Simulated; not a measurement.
# La2O6S2, r2SCAN: a self-consistent calculation at fixed positions

Program: an electronic-structure code (development build), plane waves with its own PAW datasets. The cell is a known structure type with other elements put in, at an estimated volume. It was generated, and needn't be a real material.

## Input

Lengths are in Å, energies in eV and positions fractional. Keys for the starting density, mixing and convergence are left out.

```yaml
crystal:
  lattice:
    - [2.872134, 4.974677, 0.0]
    - [-2.872134, 4.974677, 0.0]
    - [0.0, -3.316451, 5.958224]
  atoms:
    - { symbol: La, position: [0.0, 0.0, 0.0] }
    - { symbol: La, position: [0.5, 0.5, 0.5] }
    - { symbol: O, position: [0.95, 0.25, 0.75] }
    - { symbol: O, position: [0.55, 0.95, 0.75] }
    - { symbol: O, position: [0.25, 0.55, 0.75] }
    - { symbol: O, position: [0.05, 0.75, 0.25] }
    - { symbol: O, position: [0.45, 0.05, 0.25] }
    - { symbol: O, position: [0.75, 0.45, 0.25] }
    - { symbol: S, position: [0.25, 0.25, 0.75] }
    - { symbol: S, position: [0.75, 0.75, 0.25] }
kpoints:
  mp_grid: { grid: [4, 4, 3], shift: [0.5, 0.5, 0.5] }
magnetization:
  spin_polarized: false
scf:
  occupations: { method: gaussian, width: 0.2815 }
  lower_state_search: "off"
hamiltonian:
  pseudopotentials: { kind: paw }
  xc: r2scan
basis:
  ecutwfc: 500
```

## Result

- Free energy: -17754.5090 eV per cell, -1775.4509 eV per atom (its zero depends on the PAW datasets)
- Energy extrapolated to zero smearing: -17754.3975 eV per cell
- Valence electrons: 70
- k-points at the start of the run: 16
- Spin: not polarised

Electrons near each atom are the smooth valence density's integral over a sphere (radii in Å: La 1.40, O 0.95, S 1.32). The spheres may overlap, only waves up to 11 Å⁻¹ are summed, and the values aren't ionic charges.

| Atom | Electrons |
|---|---|
| La 1 | 8.09 |
| La 2 | 8.09 |
| O 3 | 5.72 |
| O 4 | 5.72 |
| O 5 | 5.72 |
| O 6 | 5.72 |
| O 7 | 5.72 |
| O 8 | 5.72 |
| S 9 | 6.30 |
| S 10 | 6.30 |

Long-wave Fourier components of the smooth valence density, as its integral over the cell times exp(-iG·r), in electrons:

| h k l | d, Å | Re | Im |
|---|---|---|---|
| 1 0 -1 | 4.347 | 1.01 | 0.00 |
| 0 1 -1 | 4.347 | 1.01 | 0.00 |
| 1 1 0 | 4.347 | 1.01 | 0.00 |
| 1 0 1 | 3.324 | 18.4 | 0.00 |
| 1 1 -2 | 3.324 | 18.4 | 0.00 |
| 0 1 1 | 3.324 | 18.4 | 0.00 |
| 0 0 2 | 2.979 | -23.1 | 0.00 |
| 1 -1 0 | 2.872 | -0.33 | 0.00 |
| 2 1 -1 | 2.872 | -0.33 | 0.00 |
| 1 2 -1 | 2.872 | -0.33 | 0.00 |
| 2 1 0 | 2.587 | 20.2 | 0.00 |
| 2 1 -2 | 2.587 | -20.2 | 0.00 |
| 1 2 0 | 2.587 | -20.2 | 0.00 |
| 1 2 -2 | 2.587 | 20.2 | 0.00 |

This state isn't known to be the ground state.
